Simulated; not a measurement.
# O3Cr2Sb, r2SCANh: a self-consistent calculation at fixed positions

Program: an electronic-structure code (development build), plane waves with its own PAW datasets. The cell is a known structure type with other elements put in, at an estimated volume. It was generated, and needn't be a real material.

## Input

Lengths are in Å, energies in eV and positions fractional. Keys for the starting density, mixing and convergence are left out.

```yaml
crystal:
  lattice:
    - [3.87458765, 0.0, 0.0]
    - [1.93729332, -5.69804722, 0.0]
    - [0.0, 0.0, -3.44221628]
  atoms:
    - { symbol: O, position: [0.5, 0.0, 0.0], spin: 0.0 }
    - { symbol: Cr, position: [0.3342, 0.3316, 0.0], spin: 3.0 }
    - { symbol: Cr, position: [0.6658, 0.6684, 0.0], spin: -3.0 }
    - { symbol: O, position: [0.1699, 0.6602, 0.0], spin: 0.0 }
    - { symbol: O, position: [0.8301, 0.3398, 0.0], spin: 0.0 }
    - { symbol: Sb, position: [0.0, 0.0, 0.5], spin: 0.0 }
kpoints:
  mp_grid: { grid: [3, 2, 3], shift: [0, 0, 0] }
magnetization:
  spin_polarized: true
scf:
  occupations: { method: fermi_dirac }
hamiltonian:
  pseudopotentials: { kind: paw }
  xc: r2scanh
basis:
  ecutwfc: 500
```

## Result

The hybrid ran on the mesh above. Its free energy and density were then corrected to a 5×3×5 mesh, by adding the change that an r2SCAN run showed between the two meshes.

- Free energy: -14967.4602 eV per cell, -2494.5767 eV per atom (its zero depends on the PAW datasets)
- Valence electrons: 61
- k-points at the start of the run: 8
- Spin: collinear
- Total spin moment of the cell: about 0.3 μB

Electrons near each atom are the smooth valence density's integral over a sphere (radii in Å: O 0.95, Cr 1.40, Sb 1.40). The spheres may overlap, only waves up to 11 Å⁻¹ are summed, and the values aren't ionic charges. The spin moments are the program's own, from other spheres that don't overlap.

| Atom | Electrons | Spin moment, μB |
|---|---|---|
| O 1 | 5.77 | 0.06 |
| Cr 2 | 14.23 | 2.63 |
| Cr 3 | 14.23 | -2.62 |
| O 4 | 5.84 | -0.03 |
| O 5 | 5.84 | 0.04 |
| Sb 6 | 12.74 | 0.07 |

Long-wave Fourier components of the smooth valence density, as its integral over the cell times exp(-iG·r), in electrons:

| h k l | d, Å | Re | Im |
|---|---|---|---|
| 0 1 0 | 5.698 | 0.03 | 0.02 |
| 1 0 0 | 3.668 | -0.72 | 0.01 |
| 1 1 0 | 3.668 | -0.72 | -0.01 |
| 0 0 1 | 3.442 | 24.9 | 0.00 |
| 0 1 1 | 2.946 | -18.1 | -0.03 |
| 0 1 -1 | 2.946 | -18.1 | -0.03 |
| 0 2 0 | 2.849 | -0.50 | 0.00 |
| 1 2 0 | 2.712 | 13.0 | 0.00 |
| 1 -1 0 | 2.712 | 13.0 | 0.01 |
| 1 0 1 | 2.510 | -16.0 | -0.01 |
| 1 0 -1 | 2.510 | -16.0 | -0.01 |
| 1 1 1 | 2.510 | -16.0 | 0.01 |
| 1 1 -1 | 2.510 | -16.0 | 0.01 |
| 0 2 1 | 2.195 | -13.7 | 0.00 |

This state isn't known to be the ground state. A hybrid can settle in a wrong state on a partly filled d or f shell, so these values are doubtful.
